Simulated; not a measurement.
# N2Ag2O2C2, r2SCAN +U: a self-consistent calculation at fixed positions

Program: an electronic-structure code (development build), plane waves with its own PAW datasets. The cell is strained, with displaced atoms. It was generated, and needn't be a real material.

## Input

Lengths are in Å, energies in eV and positions fractional. Keys for the starting density, mixing and convergence are left out.

```yaml
crystal:
  lattice:
    - [5.614236, 0.047054, -0.026636]
    - [0.054783, 6.368759, 0.133104]
    - [-0.016625, 0.071356, 3.33372]
  atoms:
    - { symbol: "N", position: [0.793443, 0.248794, 0.217052] }
    - { symbol: "N", position: [0.217411, 0.744935, 0.775031] }
    - { symbol: Ag, position: [0.006844, 0.005318, 0.960697] }
    - { symbol: Ag, position: [0.009974, 0.498072, 0.001455] }
    - { symbol: O, position: [0.38789, 0.271717, 0.44824] }
    - { symbol: O, position: [0.633319, 0.757938, 0.585197] }
    - { symbol: C, position: [0.579863, 0.237588, 0.316405] }
    - { symbol: C, position: [0.423073, 0.743618, 0.725235] }
kpoints:
  mp_grid: { grid: [3, 3, 5], shift: [0.0, 0.0, 0.5] }
magnetization:
  spin_polarized: false
scf:
  occupations: { method: fermi_dirac, width: 0.0242 }
  lower_state_search: "off"
hamiltonian:
  pseudopotentials: { kind: paw }
  xc: r2scan
  hubbard:
    projectors: all-electron-ortho-atomic
    sites: [{ species: C, l: p, u_eff: 2.4 }]
basis:
  ecutwfc: 500
```

## Result

- Free energy: -17610.8981 eV per cell, -2201.3623 eV per atom (its zero depends on the PAW datasets)
- Energy extrapolated to zero smearing: -17610.8981 eV per cell
- Valence electrons: 68
- k-points at the start of the run: 23
- Spin: not polarised

Electrons near each atom are the smooth valence density's integral over a sphere (radii in Å: N 1.02, Ag 1.40, O 0.95, C 1.06). The spheres may overlap, only waves up to 11 Å⁻¹ are summed, and the values aren't ionic charges.

| Atom | Electrons |
|---|---|
| N 1 | 5.30 |
| N 2 | 5.49 |
| Ag 3 | 18.01 |
| Ag 4 | 18.05 |
| O 5 | 6.00 |
| O 6 | 5.85 |
| C 7 | 5.40 |
| C 8 | 5.31 |

Eigenvalues of the Hubbard occupation matrices (for one spin):

- C 7 2p: 0.42 0.44 0.44
- C 8 2p: 0.42 0.44 0.45

Long-wave Fourier components of the smooth valence density, as its integral over the cell times exp(-iG·r), in electrons:

| h k l | d, Å | Re | Im |
|---|---|---|---|
| 0 1 0 | 6.364 | -0.48 | -0.71 |
| 1 0 0 | 5.613 | 21.8 | -1.20 |
| 1 1 0 | 4.246 | 3.80 | 0.69 |
| 1 -1 0 | 4.174 | -3.19 | 1.84 |
| 0 0 1 | 3.331 | 18.2 | 4.29 |
| 0 2 0 | 3.182 | 5.75 | 0.34 |
| 0 1 1 | 3.004 | -14.3 | 3.29 |
| 0 1 -1 | 2.901 | 13.7 | -2.94 |
| 1 0 -1 | 2.878 | 25.3 | -3.60 |
| 1 0 1 | 2.852 | 36.4 | 0.61 |
| 2 0 0 | 2.807 | 20.3 | -2.23 |
| 1 2 0 | 2.789 | 32.0 | -3.06 |
| 1 -2 0 | 2.748 | 31.0 | -0.33 |
| 1 -1 -1 | 2.650 | -2.30 | -2.12 |

This state isn't known to be the ground state.
